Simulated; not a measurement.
# TiO2Mn, PBE0: a self-consistent calculation at fixed positions

Program: an electronic-structure code (development build), plane waves with its own PAW datasets. The cell is a known structure type with other elements put in, at an estimated volume. It was generated, and needn't be a real material.

## Input

Lengths are in Å, energies in eV and positions fractional. Keys for the starting density, mixing and convergence are left out.

```yaml
crystal:
  lattice:
    - [1.56949521, 2.7184411, 0.0]
    - [-1.56949521, 2.7184411, 0.0]
    - [-1.56949521, 0.906143, 5.91903097]
  atoms:
    - { symbol: Ti, position: [0.5, 0.0, 0.5], spin: 1.0 }
    - { symbol: O, position: [0.104, 0.792, 0.312] }
    - { symbol: O, position: [0.896, 0.208, 0.688] }
    - { symbol: Mn, position: [0.0, 0.0, 0.0], spin: -4.5 }
kpoints:
  mp_grid: { grid: [7, 7, 3], shift: [0, 0, 0] }
magnetization:
  spin_polarized: true
scf:
  occupations: { method: fermi_dirac }
hamiltonian:
  pseudopotentials: { kind: paw }
  xc: pbe0
basis:
  ecutwfc: 420
```

## Result

- Free energy: -7535.8590 eV per cell, -1883.9647 eV per atom (its zero depends on the PAW datasets)
- Energy extrapolated to zero smearing: -7535.8558 eV per cell
- Valence electrons: 39
- k-points at the start of the run: 44
- Spin: collinear
- Total spin moment of the cell: about -3.0 μB

Electrons near each atom are the smooth valence density's integral over a sphere (radii in Å: Ti 1.40, O 0.95, Mn 1.40). The spheres may overlap, only waves up to 11 Å⁻¹ are summed, and the values aren't ionic charges. The spin moments are the program's own, from other spheres that don't overlap.

| Atom | Electrons | Spin moment, μB |
|---|---|---|
| Ti 1 | 11.07 | 0.80 |
| O 2 | 5.80 | -0.01 |
| O 3 | 5.80 | -0.01 |
| Mn 4 | 14.72 | -3.42 |

Long-wave Fourier components of the smooth valence density, as its integral over the cell times exp(-iG·r), in electrons:

| h k l | d, Å | Re | Im |
|---|---|---|---|
| 0 0 1 | 5.919 | -1.07 | 0.00 |
| 0 0 2 | 2.959 | 11.1 | 0.00 |
| 0 1 1 | 2.687 | 9.61 | 0.00 |
| 1 0 0 | 2.687 | 9.71 | 0.00 |
| 1 1 0 | 2.687 | 9.71 | 0.00 |
| 1 0 -1 | 2.599 | 17.9 | 0.00 |
| 1 1 1 | 2.599 | 17.9 | 0.00 |
| 0 1 0 | 2.599 | 17.9 | 0.00 |
| 0 1 2 | 2.318 | 8.15 | 0.00 |
| 1 1 -1 | 2.318 | 8.00 | 0.00 |
| 1 0 1 | 2.318 | 8.00 | 0.00 |
| 1 0 -2 | 2.159 | -3.92 | 0.00 |
| 1 1 2 | 2.159 | -3.92 | 0.00 |
| 0 1 -1 | 2.159 | -3.80 | 0.00 |

This state isn't known to be the ground state. A hybrid can settle in a wrong state on a partly filled d or f shell, so these values are doubtful.
